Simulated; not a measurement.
# Sm2S6Yb2, PBE: a self-consistent calculation at fixed positions

Program: an electronic-structure code (development build), plane waves with its own PAW datasets. The cell is a known structure type with other elements put in, then strained and with its atoms displaced. It was generated, and needn't be a real material.

## Input

Lengths are in Å, energies in eV and positions fractional. Keys for the starting density, mixing and convergence are left out.

```yaml
crystal:
  lattice:
    - [3.819073, 0.035564, -0.009473]
    - [1.851246, -6.277802, -0.057235]
    - [0.023481, -0.079391, -9.385463]
  atoms:
    - { symbol: Sm, position: [0.769476, 0.49451, 0.745966] }
    - { symbol: Sm, position: [0.254965, 0.486412, 0.253713] }
    - { symbol: S, position: [0.382205, 0.283883, 0.934286] }
    - { symbol: S, position: [0.666227, 0.716341, 0.428303] }
    - { symbol: S, position: [0.64774, 0.697925, 0.070071] }
    - { symbol: S, position: [0.361986, 0.286117, 0.558108] }
    - { symbol: S, position: [0.069902, 0.824504, 0.74918] }
    - { symbol: S, position: [0.898117, 0.17153, 0.251386] }
    - { symbol: Yb, position: [0.008068, 0.978327, 0.996834] }
    - { symbol: Yb, position: [0.005033, 0.992347, 0.498665] }
kpoints:
  mp_grid: { grid: [5, 3, 2], shift: [0.5, 0.0, 0.5] }
magnetization:
  spin_polarized: false
scf:
  occupations: { method: fermi_dirac, width: 0.1176 }
  lower_state_search: "off"
hamiltonian:
  pseudopotentials: { kind: paw }
  xc: pbe
total_charge: -1
basis:
  ecutwfc: 420
```

## Result

- Free energy: -49491.3990 eV per cell, -4949.1399 eV per atom (its zero depends on the PAW datasets)
- Energy extrapolated to zero smearing: -49490.2637 eV per cell
- Valence electrons: 117
- k-points at the start of the run: 15
- Spin: not polarised

Electrons near each atom are the smooth valence density's integral over a sphere (radii in Å: Sm 1.40, S 1.32, Yb 1.40). The spheres may overlap, only waves up to 11 Å⁻¹ are summed, and the values aren't ionic charges.

| Atom | Electrons |
|---|---|
| Sm 1 | 13.66 |
| Sm 2 | 13.69 |
| S 3 | 5.38 |
| S 4 | 5.42 |
| S 5 | 5.42 |
| S 6 | 5.41 |
| S 7 | 5.52 |
| S 8 | 5.49 |
| Yb 9 | 22.16 |
| Yb 10 | 22.21 |

Long-wave Fourier components of the smooth valence density, as its integral over the cell times exp(-iG·r), in electrons:

| h k l | d, Å | Re | Im |
|---|---|---|---|
| 0 0 1 | 9.384 | -0.88 | -0.32 |
| 0 1 0 | 6.294 | 15.8 | 2.26 |
| 0 1 1 | 5.269 | -1.68 | 2.21 |
| 0 1 -1 | 5.187 | 1.67 | 1.42 |
| 0 0 2 | 4.692 | 19.1 | 1.49 |
| 0 1 2 | 3.793 | 51.9 | 5.35 |
| 0 1 -2 | 3.732 | 51.3 | 2.55 |
| 1 0 0 | 3.673 | 34.5 | -0.12 |
| 1 1 0 | 3.635 | 32.2 | 3.18 |
| 1 0 1 | 3.421 | -12.4 | 1.62 |
| 1 0 -1 | 3.420 | 11.1 | -2.08 |
| 1 1 1 | 3.401 | 12.4 | 0.88 |
| 1 1 -1 | 3.379 | -10.8 | 0.94 |
| 0 2 0 | 3.147 | 37.4 | 7.78 |

This state isn't known to be the ground state.
